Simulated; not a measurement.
# Dy4As4, PBE: a self-consistent calculation at fixed positions

Program: an electronic-structure code (development build), plane waves with its own PAW datasets. The cell is disordered. It was generated, and needn't be a real material.

## Input

Lengths are in Å, energies in eV and positions fractional. Keys for the starting density, mixing and convergence are left out.

```yaml
crystal:
  lattice:
    - [5.855099, -0.901197, -0.633066]
    - [-0.250213, 6.372735, 0.477665]
    - [0.204686, 0.775814, 5.977706]
  atoms:
    - { symbol: Dy, position: [0.865839, 0.223915, 0.395852] }
    - { symbol: Dy, position: [0.24735, 0.926901, 0.289309] }
    - { symbol: Dy, position: [0.439527, 0.110579, 0.7697] }
    - { symbol: Dy, position: [0.799479, 0.657579, 0.624065] }
    - { symbol: As, position: [0.235683, 0.538136, 0.986819] }
    - { symbol: As, position: [0.661309, 0.583194, 0.10446] }
    - { symbol: As, position: [0.277564, 0.512205, 0.578924] }
    - { symbol: As, position: [0.868557, 0.965089, 0.945895] }
kpoints:
  mp_grid: { grid: [3, 3, 3], shift: [0.0, 0.0, 0.5] }
magnetization:
  spin_polarized: false
scf:
  occupations: { method: fermi_dirac }
  lower_state_search: "off"
hamiltonian:
  pseudopotentials: { kind: paw }
  xc: pbe
basis:
  ecutwfc: 420
```

## Result

- Free energy: -61836.2483 eV per cell, -7729.5310 eV per atom (its zero depends on the PAW datasets)
- Energy extrapolated to zero smearing: -61834.7185 eV per cell
- Valence electrons: 140
- k-points at the start of the run: 14
- Spin: not polarised

Electrons near each atom are the smooth valence density's integral over a sphere (radii in Å: Dy 1.40, As 1.40). The spheres may overlap, only waves up to 11 Å⁻¹ are summed, and the values aren't ionic charges.

| Atom | Electrons |
|---|---|
| Dy 1 | 17.87 |
| Dy 2 | 17.91 |
| Dy 3 | 17.89 |
| Dy 4 | 17.89 |
| As 5 | 13.91 |
| As 6 | 14.00 |
| As 7 | 14.11 |
| As 8 | 14.04 |

Long-wave Fourier components of the smooth valence density, as its integral over the cell times exp(-iG·r), in electrons:

| h k l | d, Å | Re | Im |
|---|---|---|---|
| 0 1 0 | 6.159 | -2.68 | 7.80 |
| 0 0 1 | 5.900 | -3.46 | 5.82 |
| 1 0 0 | 5.832 | 1.96 | 0.37 |
| 0 1 1 | 4.726 | 4.29 | 3.94 |
| 1 -1 0 | 4.685 | 4.05 | -3.04 |
| 1 0 -1 | 4.264 | -4.98 | 10.2 |
| 1 -1 -1 | 4.054 | 11.0 | -5.27 |
| 1 0 1 | 4.040 | -10.0 | -12.7 |
| 0 1 -1 | 3.910 | 3.57 | 14.2 |
| 1 1 0 | 3.894 | 1.89 | 0.89 |
| 1 1 1 | 3.380 | -31.8 | -18.8 |
| 1 -1 1 | 3.376 | 15.6 | 11.0 |
| 1 1 -1 | 3.133 | 33.8 | 43.8 |
| 0 2 0 | 3.079 | 26.4 | -29.1 |

This state isn't known to be the ground state.
